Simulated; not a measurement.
# Na2N2O6, r2SCAN: a self-consistent calculation at fixed positions

Program: an electronic-structure code (development build), plane waves with its own PAW datasets. The cell is strained, with displaced atoms. It was generated, and needn't be a real material.

## Input

Lengths are in Å, energies in eV and positions fractional. Keys for the starting density, mixing and convergence are left out.

```yaml
crystal:
  lattice:
    - [2.455023, 4.578123, 0.033656]
    - [-2.489904, 4.598261, -0.125141]
    - [0.191194, -3.118522, 5.755637]
  atoms:
    - { symbol: Na, position: [0.99076, 0.004533, 0.996402] }
    - { symbol: Na, position: [0.503129, 0.502476, 0.501524] }
    - { symbol: "N", position: [0.241143, 0.272192, 0.754412] }
    - { symbol: "N", position: [0.748482, 0.75365, 0.252682] }
    - { symbol: O, position: [0.509303, 0.983651, 0.743218] }
    - { symbol: O, position: [0.24764, 0.487997, 0.736761] }
    - { symbol: O, position: [0.001822, 0.247952, 0.742967] }
    - { symbol: O, position: [0.502006, 0.994432, 0.253689] }
    - { symbol: O, position: [0.741101, 0.510287, 0.25185] }
    - { symbol: O, position: [0.99743, 0.736642, 0.241808] }
kpoints:
  mp_grid: { grid: [4, 4, 3], shift: [0.0, 0.0, 0.5] }
magnetization:
  spin_polarized: false
scf:
  occupations: { method: fermi_dirac }
  lower_state_search: "off"
hamiltonian:
  pseudopotentials: { kind: paw }
  xc: r2scan
total_charge: -2
basis:
  ecutwfc: 500
```

## Result

- Free energy: -7141.4465 eV per cell, -714.1447 eV per atom (its zero depends on the PAW datasets)
- Energy extrapolated to zero smearing: -7141.3492 eV per cell
- Valence electrons: 66
- k-points at the start of the run: 26
- Spin: not polarised

Electrons near each atom are the smooth valence density's integral over a sphere (radii in Å: Na 1.40, N 1.02, O 0.95). The spheres may overlap, only waves up to 11 Å⁻¹ are summed, and the values aren't ionic charges.

| Atom | Electrons |
|---|---|
| Na 1 | 8.38 |
| Na 2 | 8.42 |
| N 3 | 6.63 |
| N 4 | 6.88 |
| O 5 | 5.88 |
| O 6 | 6.19 |
| O 7 | 6.01 |
| O 8 | 6.20 |
| O 9 | 6.02 |
| O 10 | 6.03 |

Long-wave Fourier components of the smooth valence density, as its integral over the cell times exp(-iG·r), in electrons:

| h k l | d, Å | Re | Im |
|---|---|---|---|
| 0 0 1 | 5.716 | -0.83 | 0.30 |
| 1 1 -1 | 4.454 | 0.43 | 0.34 |
| 1 0 0 | 4.250 | -0.09 | 0.97 |
| 0 1 0 | 4.161 | -0.80 | 0.55 |
| 1 1 0 | 4.011 | -3.94 | -0.09 |
| 0 1 -1 | 3.994 | -3.04 | -0.11 |
| 1 0 -1 | 3.799 | -2.13 | -0.21 |
| 1 1 -2 | 3.164 | 29.0 | -0.04 |
| 1 0 1 | 3.121 | 29.0 | 1.00 |
| 0 1 1 | 2.962 | 28.3 | 0.00 |
| 0 0 2 | 2.858 | -18.5 | -1.12 |
| 0 1 -2 | 2.786 | 0.42 | -1.50 |
| 1 1 1 | 2.721 | 0.09 | 0.86 |
| 1 0 -2 | 2.631 | 0.69 | 0.35 |

This state isn't known to be the ground state.
